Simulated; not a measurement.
# Lu2H4, a composed functional: a self-consistent calculation at fixed positions

Program: an electronic-structure code (development build), plane waves with its own PAW datasets. The cell is strained, with displaced atoms. It was generated, and needn't be a real material.

## Input

Lengths are in Å, energies in eV and positions fractional. Keys for the starting density, mixing and convergence are left out.

```yaml
crystal:
  lattice:
    - [-5.069746, 2.535154, 2.534401]
    - [2.534833, -0.000184, 2.534506]
    - [2.534706, 2.534876, -5.6e-05]
  atoms:
    - { symbol: Lu, position: [0.001039, 0.004752, 0.012164] }
    - { symbol: Lu, position: [0.492295, 0.485903, 0.504716] }
    - { symbol: H, position: [0.123101, 0.349763, 0.399652] }
    - { symbol: H, position: [0.617142, 0.846128, 0.879575] }
    - { symbol: H, position: [0.378706, 0.141442, 0.123414] }
    - { symbol: H, position: [0.879497, 0.608874, 0.623955] }
kpoints:
  mp_grid: { grid: [3, 6, 6], shift: [0.0, 0.0, 0.0] }
magnetization:
  spin_polarized: false
scf:
  occupations: { method: gaussian, width: 0.1328 }
  lower_state_search: "off"
hamiltonian:
  pseudopotentials: { kind: paw }
  xc:
    exchange: { pbe: { weight: 1.0, kappa: 1.059, mu: 0.1735 } }
    correlation: pbesol
basis:
  ecutwfc: 420
```

## Result

- Free energy: -29440.7629 eV per cell, -4906.7938 eV per atom (its zero depends on the PAW datasets)
- Energy extrapolated to zero smearing: -29440.7573 eV per cell
- Valence electrons: 54
- k-points at the start of the run: 56
- Spin: not polarised

Electrons near each atom are the smooth valence density's integral over a sphere (radii in Å: Lu 1.40, H 0.66). The spheres may overlap, only waves up to 11 Å⁻¹ are summed, and the values aren't ionic charges.

| Atom | Electrons |
|---|---|
| Lu 1 | 22.92 |
| Lu 2 | 22.92 |
| H 3 | 0.70 |
| H 4 | 0.69 |
| H 5 | 0.70 |
| H 6 | 0.69 |

Long-wave Fourier components of the smooth valence density, as its integral over the cell times exp(-iG·r), in electrons:

| h k l | d, Å | Re | Im |
|---|---|---|---|
| 1 0 0 | 5.854 | 0.00 | -1.25 |
| 0 0 1 | 3.057 | -0.10 | -0.73 |
| 1 -1 -1 | 3.057 | 0.09 | 1.97 |
| 0 1 0 | 3.057 | -0.07 | -2.16 |
| 1 -1 0 | 2.927 | 33.9 | -0.29 |
| 2 0 0 | 2.927 | 33.9 | 1.41 |
| 1 0 -1 | 2.927 | 33.4 | 2.48 |
| 0 1 1 | 2.927 | 33.5 | -0.80 |
| 1 0 1 | 2.535 | 28.3 | -0.89 |
| 2 -1 -1 | 2.535 | 28.2 | 2.13 |
| 1 1 0 | 2.534 | 28.2 | 1.32 |
| 2 -1 0 | 2.326 | -0.08 | 0.00 |
| 1 1 1 | 2.326 | 0.17 | -3.15 |
| 2 0 -1 | 2.326 | 0.06 | -0.89 |

This state isn't known to be the ground state.
